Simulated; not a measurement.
# Lu2N2, a composed functional: a self-consistent calculation at fixed positions

Program: an electronic-structure code (development build), plane waves with its own PAW datasets. The cell is strained, with displaced atoms. It was generated, and needn't be a real material.

## Input

Lengths are in Å, energies in eV and positions fractional. Keys for the starting density, mixing and convergence are left out.

```yaml
crystal:
  lattice:
    - [-2.385705, -0.012632, 2.362309]
    - [2.307045, 0.005845, 2.283649]
    - [0.018477, 4.654708, -0.006787]
  atoms:
    - { symbol: Lu, position: [0.977111, 0.964703, 0.019279] }
    - { symbol: Lu, position: [0.43455, 0.523309, 0.485262] }
    - { symbol: "N", position: [0.033476, 0.009211, 0.436989] }
    - { symbol: "N", position: [0.507032, 0.498057, 0.031377] }
kpoints:
  mp_grid: { grid: [5, 6, 4], shift: [0.0, 0.5, 0.5] }
magnetization:
  spin_polarized: false
scf:
  occupations: { method: fermi_dirac, width: 0.0191 }
  lower_state_search: "off"
hamiltonian:
  pseudopotentials: { kind: paw }
  xc: { exchange: r2scan, correlation: pbe }
basis:
  ecutwfc: 500
```

## Result

- Free energy: -30259.9326 eV per cell, -7564.9832 eV per atom (its zero depends on the PAW datasets)
- Energy extrapolated to zero smearing: -30259.9326 eV per cell
- Valence electrons: 60
- k-points at the start of the run: 60
- Spin: not polarised

Electrons near each atom are the smooth valence density's integral over a sphere (radii in Å: Lu 1.40, N 1.02). The spheres may overlap, only waves up to 11 Å⁻¹ are summed, and the values aren't ionic charges.

| Atom | Electrons |
|---|---|
| Lu 1 | 23.52 |
| Lu 2 | 23.44 |
| N 3 | 5.16 |
| N 4 | 5.04 |

Long-wave Fourier components of the smooth valence density, as its integral over the cell times exp(-iG·r), in electrons:

| h k l | d, Å | Re | Im |
|---|---|---|---|
| 0 0 1 | 4.655 | 0.23 | -7.10 |
| 1 0 0 | 3.357 | 1.26 | -5.36 |
| 0 1 0 | 3.246 | -0.23 | 6.35 |
| 1 0 -1 | 2.733 | 25.3 | 10.8 |
| 1 0 1 | 2.713 | 24.0 | 8.39 |
| 0 1 1 | 2.667 | 25.8 | 0.28 |
| 0 1 -1 | 2.658 | 24.6 | 2.34 |
| 1 -1 0 | 2.345 | 32.4 | 5.95 |
| 0 0 2 | 2.327 | 32.7 | 0.14 |
| 1 1 0 | 2.322 | 32.8 | 8.07 |
| 1 -1 -1 | 2.101 | 1.71 | -3.84 |
| 1 -1 1 | 2.088 | 2.37 | -11.6 |
| 1 1 -1 | 2.080 | -0.88 | 5.61 |
| 1 1 1 | 2.075 | 0.32 | -2.14 |

This state isn't known to be the ground state.
